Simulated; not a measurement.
# GdPb3, a composed functional: a self-consistent calculation at fixed positions

Program: an electronic-structure code (development build), plane waves with its own PAW datasets. The cell is a known structure type with other elements put in, at an estimated volume. It was generated, and needn't be a real material.

## Input

Lengths are in Å, energies in eV and positions fractional. Keys for the starting density, mixing and convergence are left out.

```yaml
crystal:
  lattice:
    - [4.796422, 0.0, 0.0]
    - [0.0, 4.796422, 0.0]
    - [0.0, 0.0, 4.796422]
  atoms:
    - { symbol: Gd, position: [0.0, 0.0, 0.0] }
    - { symbol: Pb, position: [0.0, 0.5, 0.5] }
    - { symbol: Pb, position: [0.5, 0.0, 0.5] }
    - { symbol: Pb, position: [0.5, 0.5, 0.0] }
kpoints:
  mp_grid: { grid: [4, 4, 4], shift: [0.0, 0.0, 0.0] }
magnetization:
  spin_polarized: false
scf:
  occupations: { method: fermi_dirac, width: 0.0298 }
  lower_state_search: "off"
hamiltonian:
  pseudopotentials: { kind: paw }
  xc: { exchange: { b88: 0.86, slater: 0.14 }, correlation: lyp }
basis:
  ecutwfc: 420
```

## Result

- Free energy: -44921.4654 eV per cell, -11230.3663 eV per atom (its zero depends on the PAW datasets)
- Energy extrapolated to zero smearing: -44921.4228 eV per cell
- Valence electrons: 60
- k-points at the start of the run: 10
- Spin: not polarised

Electrons near each atom are the smooth valence density's integral over a sphere (radii in Å: Gd 1.40, Pb 1.40). The spheres may overlap, only waves up to 11 Å⁻¹ are summed, and the values aren't ionic charges.

| Atom | Electrons |
|---|---|
| Gd 1 | 15.89 |
| Pb 2 | 12.12 |
| Pb 3 | 12.12 |
| Pb 4 | 12.12 |

Long-wave Fourier components of the smooth valence density, as its integral over the cell times exp(-iG·r), in electrons:

| h k l | d, Å | Re | Im |
|---|---|---|---|
| 0 0 1 | 4.796 | 3.46 | 0.00 |
| 0 1 0 | 4.796 | 3.46 | 0.00 |
| 1 0 0 | 4.796 | 3.46 | 0.00 |
| 0 1 1 | 3.392 | 3.11 | 0.00 |
| 0 1 -1 | 3.392 | 3.11 | 0.00 |
| 1 0 1 | 3.392 | 3.11 | 0.00 |
| 1 0 -1 | 3.392 | 3.11 | 0.00 |
| 1 1 0 | 3.392 | 3.11 | 0.00 |
| 1 -1 0 | 3.392 | 3.11 | 0.00 |
| 1 1 1 | 2.769 | 30.3 | 0.00 |
| 1 1 -1 | 2.769 | 30.3 | 0.00 |
| 1 -1 1 | 2.769 | 30.3 | 0.00 |
| 1 -1 -1 | 2.769 | 30.3 | 0.00 |
| 0 0 2 | 2.398 | 25.4 | 0.00 |

A later search on this cell and these settings reached a state 45 meV per atom lower, so the state above isn't the ground state.
